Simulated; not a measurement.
# La2Ni2Mg4, a composed functional: a self-consistent calculation at fixed positions

Program: an electronic-structure code (development build), plane waves with its own PAW datasets. The cell is a crystal's, with a point defect. It was generated, and needn't be a real material.

## Input

Lengths are in Å, energies in eV and positions fractional. Keys for the starting density, mixing and convergence are left out.

```yaml
crystal:
  lattice:
    - [4.123683, 0.015594, -0.004155]
    - [2.042835, -5.045444, -0.012749]
    - [0.008218, -0.017318, -8.172402]
  atoms:
    - { symbol: La, position: [0.47094, 0.128123, 0.773595] }
    - { symbol: La, position: [0.542844, 0.829294, 0.254227] }
    - { symbol: Ni, position: [0.667972, 0.552875, 0.723159] }
    - { symbol: Mg, position: [0.351526, 0.419819, 0.280312] }
    - { symbol: Ni, position: [0.154389, 0.677018, 0.920753] }
    - { symbol: Mg, position: [0.834178, 0.341126, 0.451746] }
    - { symbol: Mg, position: [0.872632, 0.283968, 0.019874] }
    - { symbol: Mg, position: [0.083046, 0.704259, 0.564422] }
kpoints:
  mp_grid: { grid: [5, 4, 3], shift: [0.0, 0.0, 0.5] }
magnetization:
  spin_polarized: false
scf:
  occupations: { method: methfessel_paxton, width: 0.093 }
  lower_state_search: "off"
hamiltonian:
  pseudopotentials: { kind: paw }
  xc: { exchange: { pbe: 0.55, rpw86: 0.45 }, correlation: lda }
basis:
  ecutwfc: 420
```

## Result

- Free energy: -32206.4638 eV per cell, -4025.8080 eV per atom (its zero depends on the PAW datasets)
- Energy extrapolated to zero smearing: -32206.4642 eV per cell
- Valence electrons: 98
- k-points at the start of the run: 31
- Spin: not polarised

Electrons near each atom are the smooth valence density's integral over a sphere (radii in Å: La 1.40, Ni 1.38, Mg 1.40). The spheres may overlap, only waves up to 11 Å⁻¹ are summed, and the values aren't ionic charges.

| Atom | Electrons |
|---|---|
| La 1 | 8.33 |
| La 2 | 8.37 |
| Ni 3 | 17.69 |
| Mg 4 | 9.36 |
| Ni 5 | 17.38 |
| Mg 6 | 9.29 |
| Mg 7 | 9.04 |
| Mg 8 | 9.20 |

Long-wave Fourier components of the smooth valence density, as the integral over the cell of the density times exp(-iG·r), in electrons:

| h k l | d, Å | Re | Im |
|---|---|---|---|
| 0 0 1 | 8.172 | 3.36 | 15.7 |
| 0 1 0 | 5.053 | -30.4 | 9.53 |
| 0 1 1 | 4.306 | -8.44 | -6.09 |
| 0 1 -1 | 4.290 | 14.6 | 11.6 |
| 0 0 2 | 4.086 | -5.59 | 9.80 |
| 1 0 0 | 3.828 | 1.67 | 3.39 |
| 1 1 0 | 3.808 | 12.5 | -0.56 |
| 1 0 1 | 3.467 | -2.11 | -7.12 |
| 1 0 -1 | 3.466 | 10.6 | -11.2 |
| 1 1 1 | 3.456 | 7.68 | 9.68 |
| 1 1 -1 | 3.447 | 1.09 | 2.54 |
| 0 1 2 | 3.184 | 3.71 | -4.64 |
| 0 1 -2 | 3.171 | 4.20 | 0.50 |
| 1 0 2 | 2.794 | 42.8 | -2.44 |

This state isn't known to be the ground state. Spin polarisation was switched off, and a magnetic state may lie much lower.
